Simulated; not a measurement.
# Sc4Sn8, BLYP: a self-consistent calculation at fixed positions

Program: an electronic-structure code (development build), plane waves with its own PAW datasets. The cell is a slab in vacuum. It was generated, and needn't be a real material.

## Input

Lengths are in Å, energies in eV and positions fractional. Keys for the starting density, mixing and convergence are left out.

```yaml
crystal:
  lattice:
    - [5.843135, 0.0, 0.0]
    - [-0.243161, -15.181608, 0.0]
    - [0.0, 0.0, 10.567732]
  atoms:
    - { symbol: Sc, position: [0.230801, 0.610053, 0.138387] }
    - { symbol: Sc, position: [0.963161, 0.116114, 0.135885] }
    - { symbol: Sc, position: [0.445914, 0.406511, 0.046499] }
    - { symbol: Sc, position: [0.66931, 0.908474, 0.036881] }
    - { symbol: Sn, position: [0.19896, 0.942867, 0.041436] }
    - { symbol: Sn, position: [0.972382, 0.444554, 0.044971] }
    - { symbol: Sn, position: [0.4357, 0.085382, 0.139625] }
    - { symbol: Sn, position: [0.697104, 0.581569, 0.123807] }
    - { symbol: Sn, position: [0.177422, 0.274063, 0.228664] }
    - { symbol: Sn, position: [0.975236, 0.772316, 0.244668] }
    - { symbol: Sn, position: [0.456831, 0.76864, 0.221945] }
    - { symbol: Sn, position: [0.691344, 0.269894, 0.230853] }
kpoints:
  mp_grid: { grid: [3, 2, 1], shift: [0.0, 0.0, 0.0] }
magnetization:
  spin_polarized: false
scf:
  occupations: { method: fermi_dirac }
  lower_state_search: "off"
hamiltonian:
  pseudopotentials: { kind: paw }
  xc: blyp
basis:
  ecutwfc: 420
```

## Result

- Free energy: -56888.5725 eV per cell, -4740.7144 eV per atom (its zero depends on the PAW datasets)
- Energy extrapolated to zero smearing: -56888.3590 eV per cell
- Valence electrons: 156
- k-points at the start of the run: 4
- Spin: not polarised

Electrons near each atom are the smooth valence density's integral over a sphere (radii in Å: Sc 1.40, Sn 1.40). The spheres may overlap, only waves up to 11 Å⁻¹ are summed, and the values aren't ionic charges.

| Atom | Electrons |
|---|---|
| Sc 1 | 9.47 |
| Sc 2 | 9.46 |
| Sc 3 | 9.40 |
| Sc 4 | 9.38 |
| Sn 5 | 12.32 |
| Sn 6 | 12.31 |
| Sn 7 | 12.31 |
| Sn 8 | 12.31 |
| Sn 9 | 12.26 |
| Sn 10 | 12.17 |
| Sn 11 | 12.27 |
| Sn 12 | 12.22 |

Long-wave Fourier components of the smooth valence density, as the integral over the cell of the density times exp(-iG·r), in electrons:

| h k l | d, Å | Re | Im |
|---|---|---|---|
| 0 1 0 | 15.182 | -0.68 | -0.54 |
| 0 0 1 | 10.568 | 83.1 | -101 |
| 0 1 1 | 8.673 | -2.09 | 0.20 |
| 0 1 -1 | 8.673 | 0.26 | -1.00 |
| 0 2 0 | 7.591 | -6.12 | 6.40 |
| 0 2 1 | 6.165 | 21.6 | 35.1 |
| 0 2 -1 | 6.165 | 37.4 | -21.6 |
| 1 0 0 | 5.842 | -1.16 | -5.73 |
| 1 -1 0 | 5.482 | -4.04 | -5.94 |
| 1 1 0 | 5.423 | -4.48 | -11.0 |
| 0 0 2 | 5.284 | -13.9 | -71.9 |
| 1 0 1 | 5.113 | -5.18 | -2.40 |
| 1 0 -1 | 5.113 | 0.97 | -5.69 |
| 0 3 0 | 5.061 | -1.06 | 0.51 |

This state isn't known to be the ground state.
